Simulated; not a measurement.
# LaCuGa3, r2SCAN +U with spin-orbit coupling: a self-consistent calculation at fixed positions

Program: an electronic-structure code (development build), plane waves with its own PAW datasets. The cell is a known structure type with other elements put in, then strained and with its atoms displaced. It was generated, and needn't be a real material.

## Input

Lengths are in Å, energies in eV and positions fractional. Keys for the starting density, mixing and convergence are left out.

```yaml
crystal:
  lattice:
    - [0.033043, 4.145596, -0.04113]
    - [4.138882, 0.033043, -0.081855]
    - [2.187605, 2.140393, -5.529544]
  atoms:
    - { symbol: La, position: [0.556869, 0.579664, 0.859528] }
    - { symbol: Cu, position: [0.189003, 0.151438, 0.64326], spin: 1, spin_axis: [0.34614, 0.33867, -0.87492] }
    - { symbol: Ga, position: [0.957111, 0.926129, 0.084423] }
    - { symbol: Ga, position: [0.828295, 0.309384, 0.3419] }
    - { symbol: Ga, position: [0.283627, 0.830518, 0.366459] }
kpoints:
  mp_grid: { grid: [5, 5, 4], shift: [0.5, 0.5, 0.5] }
magnetization:
  noncollinear: true
  spin_orbit: true
scf:
  occupations: { method: fermi_dirac }
hamiltonian:
  pseudopotentials: { kind: paw_fr }
  xc: r2scan
  hubbard:
    projectors: all-electron-ortho-atomic
    sites: [{ species: Cu, l: d, u: 2.17, j: 0.9 }]
basis:
  ecutwfc: 500
```

## Result

- Free energy: -24246.0210 eV per cell, -4849.2042 eV per atom (its zero depends on the PAW datasets)
- Energy extrapolated to zero smearing: -24245.9941 eV per cell
- Valence electrons: 69
- k-points at the start of the run: 100
- Spin: spinor wavefunctions, with every site's spin moment under 0.01 μB

Electrons near each atom are the smooth valence density's integral over a sphere (radii in Å: La 1.40, Cu 1.40, Ga 1.40). The spheres may overlap, only waves up to 11 Å⁻¹ are summed, and the values aren't ionic charges.

| Atom | Electrons |
|---|---|
| La 1 | 8.23 |
| Cu 2 | 18.73 |
| Ga 3 | 12.40 |
| Ga 4 | 12.21 |
| Ga 5 | 12.17 |

Eigenvalues of the Hubbard occupation matrices (spin and orbital together):

- Cu 2 3d: 0.97 0.97 0.97 0.97 0.97 0.97 0.98 0.98 0.98 0.98

Long-wave Fourier components of the smooth valence density, as its integral over the cell times exp(-iG·r), in electrons:

| h k l | d, Å | Re | Im |
|---|---|---|---|
| 0 0 1 | 5.464 | -9.89 | -4.21 |
| 0 1 1 | 3.918 | 6.82 | 11.4 |
| 1 0 1 | 3.900 | 11.9 | 7.78 |
| 1 0 0 | 3.851 | 13.3 | -11.2 |
| 0 1 0 | 3.821 | 14.8 | -6.35 |
| 1 1 1 | 2.951 | 9.11 | 1.15 |
| 1 -1 0 | 2.905 | 8.92 | -6.14 |
| 0 1 2 | 2.787 | -6.16 | -9.79 |
| 1 0 2 | 2.762 | -8.33 | -11.9 |
| 0 0 2 | 2.732 | -3.98 | -1.47 |
| 1 0 -1 | 2.711 | -9.50 | 16.7 |
| 0 1 -1 | 2.683 | -9.70 | 10.8 |
| 1 1 2 | 2.641 | 8.89 | 24.1 |
| 1 -1 -1 | 2.580 | 10.2 | -19.3 |

This state isn't known to be the ground state.
